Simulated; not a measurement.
# HoAs, r2SCAN: a self-consistent calculation at fixed positions

Program: an electronic-structure code (development build), plane waves with its own PAW datasets. The cell is a known structure type with other elements put in, at an estimated volume. It was generated, and needn't be a real material.

## Input

Lengths are in Å, energies in eV and positions fractional. Keys for the starting density, mixing and convergence are left out.

```yaml
crystal:
  lattice:
    - [0.0, 2.880046, 2.880046]
    - [2.880046, 0.0, 2.880046]
    - [2.880046, 2.880046, 0.0]
  atoms:
    - { symbol: Ho, position: [0.0, 0.0, 0.0] }
    - { symbol: As, position: [0.5, 0.5, 0.5] }
kpoints:
  mp_grid: { grid: [5, 5, 5], shift: [0.0, 0.0, 0.0] }
magnetization:
  spin_polarized: false
scf:
  occupations: { method: gaussian, width: 0.0179 }
  lower_state_search: standard
hamiltonian:
  pseudopotentials: { kind: paw }
  xc: r2scan
basis:
  ecutwfc: 500
```

## Result

- Free energy: -16195.3692 eV per cell, -8097.6846 eV per atom (its zero depends on the PAW datasets)
- Energy extrapolated to zero smearing: -16195.3651 eV per cell
- Valence electrons: 36
- k-points at the start of the run: 63 (the crystal's symmetry wasn't imposed)
- Spin: not polarised

Electrons near each atom are the smooth valence density's integral over a sphere (radii in Å: Ho 1.40, As 1.40). The spheres may overlap, only waves up to 11 Å⁻¹ are summed, and the values aren't ionic charges.

| Atom | Electrons |
|---|---|
| Ho 1 | 18.87 |
| As 2 | 14.28 |

Long-wave Fourier components of the smooth valence density, as its integral over the cell times exp(-iG·r), in electrons:

| h k l | d, Å | Re | Im |
|---|---|---|---|
| 0 0 1 | 3.326 | 3.59 | 0.00 |
| 0 1 0 | 3.326 | 3.59 | 0.00 |
| 1 0 0 | 3.326 | 3.59 | 0.00 |
| 1 1 1 | 3.326 | 3.59 | 0.00 |
| 0 1 1 | 2.880 | 23.0 | 0.00 |
| 1 0 1 | 2.880 | 23.0 | 0.00 |
| 1 1 0 | 2.880 | 23.0 | 0.00 |
| 0 1 -1 | 2.037 | 16.8 | 0.00 |
| 1 0 -1 | 2.037 | 16.8 | 0.00 |
| 1 -1 0 | 2.037 | 16.8 | 0.00 |
| 1 2 1 | 2.037 | 16.8 | 0.00 |
| 2 1 1 | 2.037 | 16.8 | 0.00 |
| 1 1 2 | 2.037 | 16.8 | 0.00 |
| 0 2 1 | 1.737 | 1.71 | 0.00 |

This state isn't known to be the ground state.
